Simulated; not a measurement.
# Li8Ca4, PBE: a self-consistent calculation at fixed positions

Program: an electronic-structure code (development build), plane waves with its own PAW datasets. The cell is a slab in vacuum. It was generated, and needn't be a real material.

## Input

Lengths are in Å, energies in eV and positions fractional. Keys for the starting density, mixing and convergence are left out.

```yaml
crystal:
  lattice:
    - [6.316989, 0.0, 0.0]
    - [-0.013035, 6.261877, 0.0]
    - [0.0, 0.0, 17.495047]
  atoms:
    - { symbol: Li, position: [0.093003, 0.207537, 0.229543] }
    - { symbol: Li, position: [0.563539, 0.731381, 0.466709] }
    - { symbol: Li, position: [0.819195, 0.449794, 0.097683] }
    - { symbol: Li, position: [0.281699, 0.951261, 0.35158] }
    - { symbol: Li, position: [0.823764, 0.931462, 0.097051] }
    - { symbol: Li, position: [0.299688, 0.445634, 0.347522] }
    - { symbol: Li, position: [0.553899, 0.178154, 0.22555] }
    - { symbol: Li, position: [0.057365, 0.706569, 0.481691] }
    - { symbol: Ca, position: [0.29801, 0.699963, 0.161004] }
    - { symbol: Ca, position: [0.807088, 0.205324, 0.417249] }
    - { symbol: Ca, position: [0.332581, 0.17821, 0.030708] }
    - { symbol: Ca, position: [0.805235, 0.684851, 0.285942] }
kpoints:
  mp_grid: { grid: [3, 3, 1], shift: [0.0, 0.0, 0.0] }
magnetization:
  spin_polarized: false
scf:
  occupations: { method: fermi_dirac }
  lower_state_search: "off"
hamiltonian:
  pseudopotentials: { kind: paw }
  xc: pbe
basis:
  ecutwfc: 420
```

## Result

- Free energy: -8902.3815 eV per cell, -741.8651 eV per atom (its zero depends on the PAW datasets)
- Energy extrapolated to zero smearing: -8902.1932 eV per cell
- Valence electrons: 64
- k-points at the start of the run: 5
- Spin: not polarised

Electrons near each atom are the smooth valence density's integral over a sphere (radii in Å: Li 1.40, Ca 1.40). The spheres may overlap, only waves up to 11 Å⁻¹ are summed, and the values aren't ionic charges.

| Atom | Electrons |
|---|---|
| Li 1 | 2.47 |
| Li 2 | 2.40 |
| Li 3 | 2.39 |
| Li 4 | 2.46 |
| Li 5 | 2.40 |
| Li 6 | 2.46 |
| Li 7 | 2.45 |
| Li 8 | 2.36 |
| Ca 9 | 8.31 |
| Ca 10 | 8.28 |
| Ca 11 | 8.26 |
| Ca 12 | 8.31 |

Long-wave Fourier components of the smooth valence density, as its integral over the cell times exp(-iG·r), in electrons:

| h k l | d, Å | Re | Im |
|---|---|---|---|
| 0 0 1 | 17.495 | 0.49 | -39.5 |
| 0 0 2 | 8.748 | 0.69 | 0.45 |
| 1 0 0 | 6.317 | -0.11 | -0.26 |
| 0 1 0 | 6.262 | 0.72 | 0.58 |
| 1 0 1 | 5.941 | -4.48 | -14.0 |
| 1 0 -1 | 5.941 | -7.38 | -11.9 |
| 0 1 1 | 5.896 | 6.70 | -1.08 |
| 0 1 -1 | 5.896 | -2.86 | -4.99 |
| 0 0 3 | 5.832 | 0.80 | -11.3 |
| 1 0 2 | 5.121 | -12.5 | 1.45 |
| 1 0 -2 | 5.121 | 8.43 | -6.09 |
| 0 1 2 | 5.092 | 10.2 | -10.1 |
| 0 1 -2 | 5.092 | 0.91 | -11.5 |
| 1 -1 0 | 4.452 | -1.87 | -2.80 |

This state isn't known to be the ground state.
